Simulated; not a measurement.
# Bi2Cl4Cu2Se2, r2SCAN: a self-consistent calculation at fixed positions

Program: an electronic-structure code (development build), plane waves with its own PAW datasets. The cell is a slab in vacuum. It was generated, and needn't be a real material.

## Input

Lengths are in Å, energies in eV and positions fractional. Keys for the starting density, mixing and convergence are left out.

```yaml
crystal:
  lattice:
    - [4.105596, 0.0, 0.0]
    - [-0.078342, -8.759864, 0.0]
    - [0.0, 0.0, 14.067969]
  atoms:
    - { symbol: Bi, position: [0.593979, 0.747646, 0.083257] }
    - { symbol: Bi, position: [0.084263, 0.264488, 0.179011] }
    - { symbol: Cl, position: [0.601476, 0.443585, 0.031595] }
    - { symbol: Cl, position: [0.108604, 0.933397, 0.210184] }
    - { symbol: Cl, position: [0.115502, 0.56175, 0.219224] }
    - { symbol: Cl, position: [0.569183, 0.044127, 0.03034] }
    - { symbol: Cu, position: [0.620915, 0.499832, 0.359388], spin: 1.0 }
    - { symbol: Cu, position: [0.579804, 0.001708, 0.356354], spin: 1.0 }
    - { symbol: Se, position: [0.580427, 0.761763, 0.419829] }
    - { symbol: Se, position: [0.628025, 0.268496, 0.296465] }
kpoints:
  mp_grid: { grid: [5, 2, 1], shift: [0.5, 0.0, 0.0] }
magnetization:
  spin_polarized: true
scf:
  occupations: { method: fermi_dirac, width: 0.0179 }
hamiltonian:
  pseudopotentials: { kind: paw }
  xc: r2scan
basis:
  ecutwfc: 500
```

## Result

- Free energy: -53377.5220 eV per cell, -5337.7522 eV per atom (its zero depends on the PAW datasets)
- Energy extrapolated to zero smearing: -53377.5218 eV per cell
- Valence electrons: 128
- k-points at the start of the run: 6
- Spin: collinear
- Total spin moment of the cell: about 1.6 μB

Electrons near each atom are the smooth valence density's integral over a sphere (radii in Å: Bi 1.40, Cl 1.28, Cu 1.40, Se 1.40). The spheres may overlap, only waves up to 11 Å⁻¹ are summed, and the values aren't ionic charges. The spin moments are the program's own, from other spheres that don't overlap.

| Atom | Electrons | Spin moment, μB |
|---|---|---|
| Bi 1 | 12.46 | 0.18 |
| Bi 2 | 12.64 | 0.01 |
| Cl 3 | 6.16 | 0.00 |
| Cl 4 | 6.16 | 0.05 |
| Cl 5 | 6.20 | 0.04 |
| Cl 6 | 6.16 | 0.00 |
| Cu 7 | 18.40 | 0.05 |
| Cu 8 | 18.28 | 0.11 |
| Se 9 | 14.90 | 0.34 |
| Se 10 | 15.32 | 0.01 |

Long-wave Fourier components of the smooth valence density, as the integral over the cell of the density times exp(-iG·r), in electrons:

| h k l | d, Å | Re | Im |
|---|---|---|---|
| 0 0 1 | 14.068 | -6.69 | -87.7 |
| 0 1 0 | 8.760 | -1.93 | 1.03 |
| 0 1 1 | 7.436 | -8.57 | -3.70 |
| 0 1 -1 | 7.436 | 7.77 | -8.14 |
| 0 0 2 | 7.034 | -13.3 | 24.4 |
| 0 1 2 | 5.485 | 0.07 | 25.4 |
| 0 1 -2 | 5.485 | 4.64 | 24.7 |
| 0 0 3 | 4.689 | 31.3 | -25.7 |
| 0 2 0 | 4.380 | 1.90 | 7.17 |
| 0 2 1 | 4.182 | -3.90 | -2.27 |
| 0 2 -1 | 4.182 | -14.7 | 0.33 |
| 0 1 3 | 4.134 | 28.4 | -7.38 |
| 0 1 -3 | 4.134 | -29.1 | -4.15 |
| 1 0 0 | 4.105 | -46.7 | 33.6 |

This state isn't known to be the ground state.
